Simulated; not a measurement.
# OsCl2O2H4, a composed functional: a self-consistent calculation at fixed positions

Program: an electronic-structure code (development build), plane waves with its own PAW datasets. The cell is a known structure type with other elements put in, then strained and with its atoms displaced. It was generated, and needn't be a real material.

## Input

Lengths are in Å, energies in eV and positions fractional. Keys for the starting density, mixing and convergence are left out.

```yaml
crystal:
  lattice:
    - [3.576082, 4.358381, -0.157897]
    - [3.669529, -4.437633, 0.052218]
    - [0.525682, 0.082163, -3.528998]
  atoms:
    - { symbol: Os, position: [0.999577, 0.996304, 0.006666] }
    - { symbol: Cl, position: [0.239782, 0.23066, 0.427703] }
    - { symbol: Cl, position: [0.759711, 0.764493, 0.56877] }
    - { symbol: O, position: [0.240822, 0.761182, 0.986766] }
    - { symbol: O, position: [0.768986, 0.240207, 0.993033] }
    - { symbol: H, position: [0.389142, 0.777796, 0.863885] }
    - { symbol: H, position: [0.219329, 0.596027, 0.143406] }
    - { symbol: H, position: [0.595409, 0.220385, 0.139216] }
    - { symbol: H, position: [0.777682, 0.398398, 0.85475] }
kpoints:
  mp_grid: { grid: [2, 2, 3], shift: [0, 0, 0] }
magnetization:
  spin_polarized: false
scf:
  occupations: { method: fermi_dirac }
hamiltonian:
  pseudopotentials: { kind: paw }
  xc: { preset: r2scan0, exx: 0.393 }
basis:
  ecutwfc: 500
```

## Result

The hybrid ran on the mesh above. Its free energy and density were then corrected to a 4×3×5 mesh, by adding the change that an r2SCAN run showed between the two meshes.

- Free energy: -14758.7111 eV per cell, -1639.8568 eV per atom (its zero depends on the PAW datasets)
- Valence electrons: 46
- k-points at the start of the run: 8
- Spin: not polarised

Electrons near each atom are the smooth valence density's integral over a sphere (radii in Å: Os 1.40, Cl 1.28, O 0.95, H 0.66). The spheres may overlap, only waves up to 11 Å⁻¹ are summed, and the values aren't ionic charges.

| Atom | Electrons |
|---|---|
| Os 1 | 14.80 |
| Cl 2 | 6.32 |
| Cl 3 | 6.33 |
| O 4 | 6.10 |
| O 5 | 6.01 |
| H 6 | 1.34 |
| H 7 | 0.85 |
| H 8 | 0.91 |
| H 9 | 0.97 |

Long-wave Fourier components of the smooth valence density, as its integral over the cell times exp(-iG·r), in electrons:

| h k l | d, Å | Re | Im |
|---|---|---|---|
| 0 1 0 | 5.625 | 14.4 | 0.32 |
| 1 0 0 | 5.468 | 14.0 | -0.04 |
| 1 -1 0 | 4.393 | 9.69 | -0.15 |
| 1 1 0 | 3.574 | 13.0 | -0.18 |
| 0 0 1 | 3.518 | 13.9 | 0.10 |
| 1 0 1 | 3.192 | 6.23 | -0.44 |
| 0 1 1 | 3.121 | 5.30 | -0.25 |
| 0 1 -1 | 2.861 | 11.5 | 0.55 |
| 1 -1 1 | 2.814 | -6.71 | -0.89 |
| 0 2 0 | 2.813 | -6.91 | 0.30 |
| 1 0 -1 | 2.770 | 11.1 | 0.22 |
| 1 1 1 | 2.740 | 23.2 | 0.30 |
| 1 -2 0 | 2.738 | 8.75 | -0.34 |
| 2 0 0 | 2.734 | -6.74 | 0.56 |

This state isn't known to be the ground state.
